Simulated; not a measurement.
# Zn12Sc, PBE: a self-consistent calculation at fixed positions

Program: an electronic-structure code (development build), plane waves with its own PAW datasets. The cell is strained, with displaced atoms. It was generated, and needn't be a real material.

## Input

Lengths are in Å, energies in eV and positions fractional. Keys for the starting density, mixing and convergence are left out.

```yaml
crystal:
  lattice:
    - [-0.041326, -0.01145, 5.129636]
    - [4.26049, -4.368666, 2.539203]
    - [4.389051, 4.455901, -2.610068]
  atoms:
    - { symbol: Zn, position: [0.51216, 0.999499, 0.496084] }
    - { symbol: Zn, position: [0.510429, 0.497944, 0.003363] }
    - { symbol: Zn, position: [0.988877, 0.998806, 0.492495] }
    - { symbol: Zn, position: [0.981082, 0.48357, 0.997142] }
    - { symbol: Sc, position: [0.975863, 0.023508, 0.991242] }
    - { symbol: Zn, position: [0.011088, 0.379046, 0.374585] }
    - { symbol: Zn, position: [0.352694, 0.641577, 0.363349] }
    - { symbol: Zn, position: [0.003205, 0.660127, 0.654107] }
    - { symbol: Zn, position: [0.629414, 0.361218, 0.644058] }
    - { symbol: Zn, position: [0.496635, 0.780926, 0.771647] }
    - { symbol: Zn, position: [0.287897, 0.229149, 0.754525] }
    - { symbol: Zn, position: [0.49874, 0.228631, 0.223988] }
    - { symbol: Zn, position: [0.723197, 0.781755, 0.227673] }
kpoints:
  mp_grid: { grid: [4, 3, 3], shift: [0.0, 0.5, 0.0] }
magnetization:
  spin_polarized: false
scf:
  occupations: { method: fermi_dirac }
  lower_state_search: "off"
hamiltonian:
  pseudopotentials: { kind: paw }
  xc: pbe
basis:
  ecutwfc: 420
```

## Result

- Free energy: -41965.2300 eV per cell, -3228.0946 eV per atom (its zero depends on the PAW datasets)
- Energy extrapolated to zero smearing: -41965.1721 eV per cell
- Valence electrons: 155
- k-points at the start of the run: 19
- Spin: not polarised

Electrons near each atom are the smooth valence density's integral over a sphere (radii in Å: Zn 1.40, Sc 1.40). The spheres may overlap, only waves up to 11 Å⁻¹ are summed, and the values aren't ionic charges.

| Atom | Electrons |
|---|---|
| Zn 1 | 11.62 |
| Zn 2 | 11.56 |
| Zn 3 | 11.59 |
| Zn 4 | 11.53 |
| Sc 5 | 9.40 |
| Zn 6 | 11.36 |
| Zn 7 | 11.35 |
| Zn 8 | 11.41 |
| Zn 9 | 11.47 |
| Zn 10 | 11.44 |
| Zn 11 | 11.49 |
| Zn 12 | 11.43 |
| Zn 13 | 11.48 |

Long-wave Fourier components of the smooth valence density, as its integral over the cell times exp(-iG·r), in electrons:

| h k l | d, Å | Re | Im |
|---|---|---|---|
| 0 0 1 | 6.234 | -13.2 | 1.43 |
| 0 1 0 | 6.111 | -11.1 | -0.94 |
| 1 0 -1 | 4.443 | -7.27 | 3.84 |
| 1 1 -1 | 4.441 | -5.13 | -5.80 |
| 1 0 0 | 4.425 | -8.88 | 2.80 |
| 0 1 -1 | 4.406 | -15.0 | -2.09 |
| 1 1 0 | 4.380 | -7.56 | 3.37 |
| 0 1 1 | 4.324 | -14.4 | -1.80 |
| 1 1 -2 | 3.151 | 6.85 | -4.96 |
| 1 0 -2 | 3.136 | 9.27 | 0.17 |
| 0 0 2 | 3.117 | 1.05 | 0.28 |
| 1 0 1 | 3.116 | 6.06 | 3.53 |
| 1 -1 0 | 3.107 | 5.62 | 1.16 |
| 1 -1 -1 | 3.099 | 2.96 | -0.74 |

This state isn't known to be the ground state.
